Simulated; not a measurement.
# Ag2InCe, r2SCAN: a self-consistent calculation at fixed positions

Program: an electronic-structure code (development build), plane waves with its own PAW datasets. The cell is a known structure type with other elements put in, at an estimated volume. It was generated, and needn't be a real material.

## Input

Lengths are in Å, energies in eV and positions fractional. Keys for the starting density, mixing and convergence are left out.

```yaml
crystal:
  lattice:
    - [0.0, 3.549674, 3.549674]
    - [3.549674, 0.0, 3.549674]
    - [3.549674, 3.549674, 0.0]
  atoms:
    - { symbol: Ag, position: [0.25, 0.25, 0.25] }
    - { symbol: Ag, position: [0.75, 0.75, 0.75] }
    - { symbol: In, position: [0.0, 0.0, 0.0] }
    - { symbol: Ce, position: [0.5, 0.5, 0.5] }
kpoints:
  mp_grid: { grid: [5, 5, 5], shift: [0.0, 0.0, 0.0] }
magnetization:
  spin_polarized: false
scf:
  occupations: { method: fermi_dirac }
  lower_state_search: standard
hamiltonian:
  pseudopotentials: { kind: paw }
  xc: r2scan
basis:
  ecutwfc: 500
```

## Result

- Free energy: -27410.6130 eV per cell, -6852.6532 eV per atom (its zero depends on the PAW datasets)
- Energy extrapolated to zero smearing: -27410.5106 eV per cell
- Valence electrons: 63
- k-points at the start of the run: 10
- Spin: not polarised

Electrons near each atom are the smooth valence density's integral over a sphere (radii in Å: Ag 1.40, In 1.40, Ce 1.40). The spheres may overlap, only waves up to 11 Å⁻¹ are summed, and the values aren't ionic charges.

| Atom | Electrons |
|---|---|
| Ag 1 | 18.14 |
| Ag 2 | 18.14 |
| In 3 | 11.46 |
| Ce 4 | 9.31 |

Long-wave Fourier components of the smooth valence density, as its integral over the cell times exp(-iG·r), in electrons:

| h k l | d, Å | Re | Im |
|---|---|---|---|
| 1 1 1 | 4.099 | 2.64 | 0.00 |
| 0 1 0 | 4.099 | 2.64 | 0.00 |
| 1 0 0 | 4.099 | 2.64 | 0.00 |
| 0 0 1 | 4.099 | 2.64 | 0.00 |
| 0 1 1 | 3.550 | -13.7 | 0.00 |
| 1 0 1 | 3.550 | -13.7 | 0.00 |
| 1 1 0 | 3.550 | -13.7 | 0.00 |
| 1 1 2 | 2.510 | 31.1 | 0.00 |
| 1 2 1 | 2.510 | 31.1 | 0.00 |
| 1 -1 0 | 2.510 | 31.1 | 0.00 |
| 2 1 1 | 2.510 | 31.1 | 0.00 |
| 0 1 -1 | 2.510 | 31.1 | 0.00 |
| 1 0 -1 | 2.510 | 31.1 | 0.00 |
| 0 1 2 | 2.140 | 3.21 | 0.00 |

This state isn't known to be the ground state.
